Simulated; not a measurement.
# I4Be2Zn, B3LYP5: a self-consistent calculation at fixed positions

Program: an electronic-structure code (development build), plane waves with its own PAW datasets. The cell is a crystal's, with a point defect. It was generated, and needn't be a real material.

## Input

Lengths are in Å, energies in eV and positions fractional. Keys for the starting density, mixing and convergence are left out.

```yaml
crystal:
  lattice:
    - [0.085489, -0.171193, 6.077941]
    - [6.017189, -0.022553, 0.085347]
    - [2.944671, 5.716654, -3.156796]
  atoms:
    - { symbol: I, position: [0.110782, 0.104863, 0.251893] }
    - { symbol: I, position: [0.878643, 0.879877, 0.766395] }
    - { symbol: I, position: [0.411865, 0.336927, 0.768535] }
    - { symbol: I, position: [0.642327, 0.667452, 0.252257] }
    - { symbol: Be, position: [0.249176, 0.034684, 0.979161] }
    - { symbol: Be, position: [0.709726, 0.979181, 0.984679] }
    - { symbol: Zn, position: [0.351002, 0.905065, 0.718923] }
kpoints:
  mp_grid: { grid: [2, 2, 2], shift: [0, 0, 0] }
magnetization:
  spin_polarized: false
scf:
  occupations: { method: fermi_dirac }
hamiltonian:
  pseudopotentials: { kind: paw }
  xc: b3lyp5
total_charge: 1
basis:
  ecutwfc: 420
```

## Result

The hybrid ran on the mesh above. Its free energy and density were then corrected to a 4×4×3 mesh, by adding the change that a BLYP run showed between the two meshes.

- Free energy: -33607.6359 eV per cell, -4801.0908 eV per atom (its zero depends on the PAW datasets)
- Valence electrons: 83
- k-points at the start of the run: 8
- Spin: not polarised

Electrons near each atom are the smooth valence density's integral over a sphere (radii in Å: I 1.40, Be 1.31, Zn 1.40). The spheres may overlap, only waves up to 11 Å⁻¹ are summed, and the values aren't ionic charges.

| Atom | Electrons |
|---|---|
| I 1 | 15.10 |
| I 2 | 15.10 |
| I 3 | 15.16 |
| I 4 | 15.13 |
| Be 5 | 1.61 |
| Be 6 | 2.13 |
| Zn 7 | 11.13 |

Long-wave Fourier components of the smooth valence density, as its integral over the cell times exp(-iG·r), in electrons:

| h k l | d, Å | Re | Im |
|---|---|---|---|
| 0 0 1 | 5.636 | 3.35 | 10.3 |
| 1 0 -1 | 5.474 | -7.39 | 11.6 |
| 0 1 0 | 5.321 | 18.2 | 7.02 |
| 0 1 1 | 5.293 | 1.06 | 5.90 |
| 1 0 0 | 5.222 | -6.25 | -4.07 |
| 1 1 0 | 4.333 | -2.41 | -8.63 |
| 1 -1 -1 | 4.214 | -6.25 | 10.4 |
| 1 1 -1 | 3.512 | 35.2 | 2.69 |
| 1 -1 -2 | 3.432 | -35.2 | -2.01 |
| 1 1 1 | 3.363 | -34.6 | 6.18 |
| 1 -1 0 | 3.320 | 34.1 | -6.42 |
| 1 0 -2 | 3.278 | 7.29 | 1.93 |
| 0 1 -1 | 3.196 | -0.03 | -7.60 |
| 0 1 2 | 3.178 | -8.70 | -7.50 |

This state isn't known to be the ground state.
